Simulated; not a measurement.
# PrF, a composed functional: a self-consistent calculation at fixed positions

Program: an electronic-structure code (development build), plane waves with its own PAW datasets. The system is an isolated atom, molecule or cluster in a periodic box.

## Input

Lengths are in Å, energies in eV and positions fractional. Keys for the starting density, mixing and convergence are left out.

```yaml
crystal:
  lattice:
    - [10.666673, 0.0, 0.0]
    - [0.0, 11.791685, 0.0]
    - [0.0, 0.0, 11.759721]
  atoms:
    - { symbol: Pr, position: [0.539813, 0.87319, 0.2602] }
    - { symbol: F, position: [0.360563, 0.948728, 0.372579] }
kpoints:
  mp_grid: { grid: [1, 1, 1], shift: [0.0, 0.0, 0.0] }
magnetization:
  spin_polarized: false
scf:
  occupations: { method: fermi_dirac }
  lower_state_search: "off"
hamiltonian:
  pseudopotentials: { kind: paw }
  xc: { exchange: pbe, correlation: pbe }
basis:
  ecutwfc: 420
```

## Result

- Free energy: -7740.2738 eV per cell, -3870.1369 eV per atom (its zero depends on the PAW datasets)
- Energy extrapolated to zero smearing: -7739.8754 eV per cell
- Valence electrons: 20
- k-points at the start of the run: 1
- Spin: not polarised

Electrons near each atom are the smooth valence density's integral over a sphere (radii in Å: Pr 1.40, F 0.96). The spheres may overlap, only waves up to 11 Å⁻¹ are summed, and the values aren't ionic charges.

| Atom | Electrons |
|---|---|
| Pr 1 | 10.29 |
| F 2 | 6.59 |

Long-wave Fourier components of the smooth valence density, as its integral over the cell times exp(-iG·r), in electrons:

| h k l | d, Å | Re | Im |
|---|---|---|---|
| 0 1 0 | 11.792 | 15.1 | 10.7 |
| 0 0 1 | 11.760 | -5.81 | -16.9 |
| 1 0 0 | 10.667 | -15.8 | -2.70 |
| 0 1 1 | 8.327 | 4.25 | -14.6 |
| 0 1 -1 | 8.327 | -14.7 | 10.4 |
| 1 1 0 | 7.910 | -11.8 | -12.3 |
| 1 -1 0 | 7.910 | -11.4 | 5.63 |
| 1 0 1 | 7.901 | 2.58 | 17.4 |
| 1 0 -1 | 7.901 | 5.03 | -10.1 |
| 1 1 1 | 6.564 | -7.63 | 15.4 |
| 1 1 -1 | 6.564 | 12.3 | -5.64 |
| 1 -1 1 | 6.564 | 10.6 | 11.3 |
| 1 -1 -1 | 6.564 | -1.76 | -7.26 |
| 0 2 0 | 5.896 | 5.27 | 13.9 |

This state isn't known to be the ground state.
